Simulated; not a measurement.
# Si2Au6, r2SCAN: a self-consistent calculation at fixed positions

Program: an electronic-structure code (development build), plane waves with its own PAW datasets. The cell is a known structure type with other elements put in, at an estimated volume. It was generated, and needn't be a real material.

## Input

Lengths are in Å, energies in eV and positions fractional. Keys for the starting density, mixing and convergence are left out.

```yaml
crystal:
  lattice:
    - [5.058923, 0.0, 0.0]
    - [0.0, 5.058923, 0.0]
    - [0.0, 0.0, 5.058923]
  atoms:
    - { symbol: Si, position: [0.0, 0.0, 0.0] }
    - { symbol: Si, position: [0.5, 0.5, 0.5] }
    - { symbol: Au, position: [0.25, 0.0, 0.5] }
    - { symbol: Au, position: [0.5, 0.75, 0.0] }
    - { symbol: Au, position: [0.75, 0.0, 0.5] }
    - { symbol: Au, position: [0.5, 0.25, 0.0] }
    - { symbol: Au, position: [0.0, 0.5, 0.75] }
    - { symbol: Au, position: [0.0, 0.5, 0.25] }
kpoints:
  mp_grid: { grid: [4, 4, 4], shift: [0.0, 0.0, 0.0] }
magnetization:
  spin_polarized: false
scf:
  occupations: { method: methfessel_paxton, width: 0.0185 }
  lower_state_search: "off"
hamiltonian:
  pseudopotentials: { kind: paw }
  xc: r2scan
basis:
  ecutwfc: 500
```

## Result

- Free energy: -80256.3480 eV per cell, -10032.0435 eV per atom (its zero depends on the PAW datasets)
- Energy extrapolated to zero smearing: -80256.3477 eV per cell
- Valence electrons: 122
- k-points at the start of the run: 10
- Spin: not polarised

Electrons near each atom are the smooth valence density's integral over a sphere (radii in Å: Si 1.40, Au 1.40). The spheres may overlap, only waves up to 11 Å⁻¹ are summed, and the values aren't ionic charges.

| Atom | Electrons |
|---|---|
| Si 1 | 3.13 |
| Si 2 | 3.13 |
| Au 3 | 18.07 |
| Au 4 | 18.07 |
| Au 5 | 18.07 |
| Au 6 | 18.07 |
| Au 7 | 18.07 |
| Au 8 | 18.07 |

Long-wave Fourier components of the smooth valence density, as its integral over the cell times exp(-iG·r), in electrons:

| h k l | d, Å | Re | Im |
|---|---|---|---|
| 0 1 1 | 3.577 | -23.7 | 0.00 |
| 0 1 -1 | 3.577 | -23.7 | 0.00 |
| 1 0 1 | 3.577 | -23.7 | 0.00 |
| 1 0 -1 | 3.577 | -23.7 | 0.00 |
| 1 1 0 | 3.577 | -23.7 | 0.00 |
| 1 -1 0 | 3.577 | -23.7 | 0.00 |
| 0 0 2 | 2.530 | 20.6 | 0.00 |
| 0 2 0 | 2.530 | 20.6 | 0.00 |
| 2 0 0 | 2.530 | 20.6 | 0.00 |
| 0 1 2 | 2.262 | 34.2 | 0.00 |
| 0 1 -2 | 2.262 | 34.2 | 0.00 |
| 0 2 1 | 2.262 | -34.2 | 0.00 |
| 0 2 -1 | 2.262 | -34.2 | 0.00 |
| 1 0 2 | 2.262 | -34.2 | 0.00 |

This state isn't known to be the ground state.
